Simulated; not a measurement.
# Fe2Br2O6N6, BLYP: a self-consistent calculation at fixed positions

Program: an electronic-structure code (development build), plane waves with its own PAW datasets. The cell is a known structure type with other elements put in, then strained and with its atoms displaced. It was generated, and needn't be a real material.

## Input

Lengths are in Å, energies in eV and positions fractional. Keys for the starting density, mixing and convergence are left out.

```yaml
crystal:
  lattice:
    - [7.33795, 0.167271, 0.131232]
    - [-3.524114, 6.3379, 0.013543]
    - [0.110554, 0.077003, 6.143475]
  atoms:
    - { symbol: Fe, position: [0.663819, 0.336413, 0.274214] }
    - { symbol: Fe, position: [0.334096, 0.65138, 0.779591] }
    - { symbol: Br, position: [0.632671, 0.300803, 0.662732] }
    - { symbol: Br, position: [0.361845, 0.666689, 0.152105] }
    - { symbol: O, position: [0.861545, 0.737793, 0.059392] }
    - { symbol: O, position: [0.130295, 0.868284, 0.529515] }
    - { symbol: O, position: [0.25727, 0.128942, 0.06368] }
    - { symbol: O, position: [0.140917, 0.266253, 0.562782] }
    - { symbol: O, position: [0.864474, 0.123261, 0.053826] }
    - { symbol: O, position: [0.713829, 0.857809, 0.575559] }
    - { symbol: "N", position: [0.777009, 0.558268, 0.165681] }
    - { symbol: "N", position: [0.218264, 0.805706, 0.68127] }
    - { symbol: "N", position: [0.417929, 0.245699, 0.207844] }
    - { symbol: "N", position: [0.236157, 0.438659, 0.673458] }
    - { symbol: "N", position: [0.789828, 0.203978, 0.183027] }
    - { symbol: "N", position: [0.570813, 0.797324, 0.696933] }
kpoints:
  mp_grid: { grid: [3, 3, 3], shift: [0.5, 0.0, 0.0] }
magnetization:
  spin_polarized: false
scf:
  occupations: { method: fermi_dirac }
  lower_state_search: "off"
hamiltonian:
  pseudopotentials: { kind: paw }
  xc: blyp
basis:
  ecutwfc: 420
```

## Result

- Free energy: -20278.7377 eV per cell, -1267.4211 eV per atom (its zero depends on the PAW datasets)
- Energy extrapolated to zero smearing: -20278.7102 eV per cell
- Valence electrons: 112
- k-points at the start of the run: 14
- Spin: not polarised

Electrons near each atom are the smooth valence density's integral over a sphere (radii in Å: Fe 1.40, Br 1.40, O 0.95, N 1.02). The spheres may overlap, only waves up to 11 Å⁻¹ are summed, and the values aren't ionic charges.

| Atom | Electrons |
|---|---|
| Fe 1 | 18.03 |
| Fe 2 | 18.16 |
| Br 3 | 6.05 |
| Br 4 | 6.09 |
| O 5 | 5.66 |
| O 6 | 5.58 |
| O 7 | 5.46 |
| O 8 | 5.66 |
| O 9 | 5.79 |
| O 10 | 5.98 |
| N 11 | 5.43 |
| N 12 | 4.95 |
| N 13 | 4.89 |
| N 14 | 5.50 |
| N 15 | 5.39 |
| N 16 | 5.83 |

Long-wave Fourier components of the smooth valence density, as its integral over the cell times exp(-iG·r), in electrons:

| h k l | d, Å | Re | Im |
|---|---|---|---|
| 1 0 0 | 6.490 | -14.2 | -0.84 |
| 0 1 0 | 6.415 | -10.7 | -1.03 |
| 1 -1 0 | 6.245 | -5.72 | 1.45 |
| 0 0 1 | 6.139 | 0.67 | -0.22 |
| 1 0 1 | 4.559 | 28.9 | 2.23 |
| 0 1 1 | 4.489 | -29.0 | 0.40 |
| 1 -1 1 | 4.419 | -29.1 | 0.02 |
| 0 1 -1 | 4.384 | 26.9 | -0.47 |
| 1 0 -1 | 4.367 | -27.1 | 5.02 |
| 1 -1 -1 | 4.338 | 31.0 | 1.17 |
| 1 1 0 | 3.768 | 26.0 | 1.66 |
| 2 -1 0 | 3.664 | 23.8 | -3.99 |
| 1 -2 0 | 3.624 | 24.4 | -0.76 |
| 1 1 1 | 3.268 | -1.00 | -3.16 |

This state isn't known to be the ground state.
